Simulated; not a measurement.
# SnB2O6Mg, r2SCAN: a self-consistent calculation at fixed positions

Program: an electronic-structure code (development build), plane waves with its own PAW datasets. The cell is strained, with displaced atoms. It was generated, and needn't be a real material.

## Input

Lengths are in Å, energies in eV and positions fractional. Keys for the starting density, mixing and convergence are left out.

```yaml
crystal:
  lattice:
    - [2.467213, 4.180886, -0.086328]
    - [-2.42561, 4.156866, 0.067519]
    - [-2.602139, 1.366131, 5.122682]
  atoms:
    - { symbol: Sn, position: [0.499556, 0.000224, 0.500014] }
    - { symbol: B, position: [0.27457, 0.452018, 0.813878] }
    - { symbol: B, position: [0.729577, 0.541148, 0.189355] }
    - { symbol: O, position: [0.533541, 0.23673, 0.739265] }
    - { symbol: O, position: [0.231765, 0.786921, 0.739257] }
    - { symbol: O, position: [0.980501, 0.492265, 0.736099] }
    - { symbol: O, position: [0.478905, 0.753366, 0.268239] }
    - { symbol: O, position: [0.773163, 0.204267, 0.269113] }
    - { symbol: O, position: [0.021742, 0.499184, 0.263612] }
    - { symbol: Mg, position: [0.996972, 0.996843, 0.001162] }
kpoints:
  mp_grid: { grid: [5, 5, 4], shift: [0.0, 0.0, 0.0] }
magnetization:
  spin_polarized: false
scf:
  occupations: { method: tetrahedron }
  lower_state_search: "off"
hamiltonian:
  pseudopotentials: { kind: paw }
  xc: r2scan
basis:
  ecutwfc: 500
```

## Result

- Free energy: -11695.7080 eV per cell, -1169.5708 eV per atom (its zero depends on the PAW datasets)
- Valence electrons: 66
- k-points at the start of the run: 51
- Spin: not polarised

Electrons near each atom are the smooth valence density's integral over a sphere (radii in Å: Sn 1.40, B 1.15, O 0.95, Mg 1.40). The spheres may overlap, only waves up to 11 Å⁻¹ are summed, and the values aren't ionic charges.

| Atom | Electrons |
|---|---|
| Sn 1 | 12.09 |
| B 2 | 5.14 |
| B 3 | 5.25 |
| O 4 | 5.86 |
| O 5 | 5.88 |
| O 6 | 5.90 |
| O 7 | 5.86 |
| O 8 | 5.88 |
| O 9 | 5.93 |
| Mg 10 | 9.20 |

Long-wave Fourier components of the smooth valence density, as the integral over the cell of the density times exp(-iG·r), in electrons:

| h k l | d, Å | Re | Im |
|---|---|---|---|
| 0 0 1 | 5.041 | -3.97 | -0.02 |
| 0 1 1 | 4.100 | -1.02 | 0.20 |
| 1 1 0 | 4.023 | -0.95 | 0.20 |
| 1 0 0 | 4.017 | -0.80 | 0.44 |
| 1 0 -1 | 3.787 | 7.03 | 0.08 |
| 1 1 1 | 3.644 | 6.65 | 0.62 |
| 0 1 0 | 3.591 | 7.01 | -0.10 |
| 0 1 2 | 2.886 | 22.5 | 0.33 |
| 1 1 -1 | 2.806 | 22.2 | 0.41 |
| 1 0 1 | 2.743 | 21.7 | -0.23 |
| 1 0 -2 | 2.530 | -1.29 | 0.34 |
| 0 0 2 | 2.521 | -11.4 | 0.70 |
| 1 1 2 | 2.443 | -0.97 | 0.61 |
| 1 -1 -1 | 2.443 | 4.89 | 0.42 |

This state isn't known to be the ground state.
